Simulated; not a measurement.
# Fe2O4, PBE: a self-consistent calculation at fixed positions

Program: an electronic-structure code (development build), plane waves with its own PAW datasets. The cell is a known structure type with other elements put in, at an estimated volume. It was generated, and needn't be a real material.

## Input

Lengths are in Å, energies in eV and positions fractional. Keys for the starting density, mixing and convergence are left out.

```yaml
crystal:
  lattice:
    - [4.51661798, 0.0, 0.0]
    - [0.0, 4.51661798, 0.0]
    - [0.0, 0.0, 2.9690064]
  atoms:
    - { symbol: Fe, position: [0.0, 0.0, 0.0], spin: 4.0 }
    - { symbol: Fe, position: [0.5, 0.5, 0.5], spin: -4.0 }
    - { symbol: O, position: [0.304, 0.304, 0.0] }
    - { symbol: O, position: [0.696, 0.696, 0.0] }
    - { symbol: O, position: [0.804, 0.196, 0.5] }
    - { symbol: O, position: [0.196, 0.804, 0.5] }
kpoints:
  mp_grid: { grid: [4, 4, 6], shift: [0.0, 0.0, 0.0] }
magnetization:
  spin_polarized: true
scf:
  occupations: { method: gaussian, width: 0.0956 }
hamiltonian:
  pseudopotentials: { kind: paw }
  xc: pbe
basis:
  ecutwfc: 420
```

## Result

- Free energy: -11227.6830 eV per cell, -1871.2805 eV per atom (its zero depends on the PAW datasets)
- Energy extrapolated to zero smearing: -11227.6756 eV per cell
- Valence electrons: 56
- k-points at the start of the run: 28
- Spin: collinear
- Total spin moment of the cell: about 0.0 μB

Electrons near each atom are the smooth valence density's integral over a sphere (radii in Å: Fe 1.40, O 0.95). The spheres may overlap, only waves up to 11 Å⁻¹ are summed, and the values aren't ionic charges. The spin moments are the program's own, from other spheres that don't overlap.

| Atom | Electrons | Spin moment, μB |
|---|---|---|
| Fe 1 | 16.45 | 1.76 |
| Fe 2 | 16.45 | -1.76 |
| O 3 | 5.60 | -0.05 |
| O 4 | 5.60 | -0.05 |
| O 5 | 5.60 | 0.05 |
| O 6 | 5.60 | 0.05 |

Long-wave Fourier components of the smooth valence density, as its integral over the cell times exp(-iG·r), in electrons:

| h k l | d, Å | Re | Im |
|---|---|---|---|
| 1 1 0 | 3.194 | 25.1 | 0.00 |
| 1 -1 0 | 3.194 | 25.1 | 0.00 |
| 0 1 1 | 2.481 | 14.8 | 0.00 |
| 0 1 -1 | 2.481 | 14.8 | 0.00 |
| 1 0 1 | 2.481 | 14.8 | 0.00 |
| 1 0 -1 | 2.481 | 14.8 | 0.00 |
| 0 2 0 | 2.258 | 7.91 | 0.00 |
| 2 0 0 | 2.258 | 7.91 | 0.00 |
| 1 1 1 | 2.175 | -11.8 | 0.00 |
| 1 1 -1 | 2.175 | -11.8 | 0.00 |
| 1 -1 1 | 2.175 | 11.8 | 0.00 |
| 1 -1 -1 | 2.175 | 11.8 | 0.00 |
| 1 2 0 | 2.020 | 7.21 | 0.00 |
| 1 -2 0 | 2.020 | -7.21 | 0.00 |

This state isn't known to be the ground state.
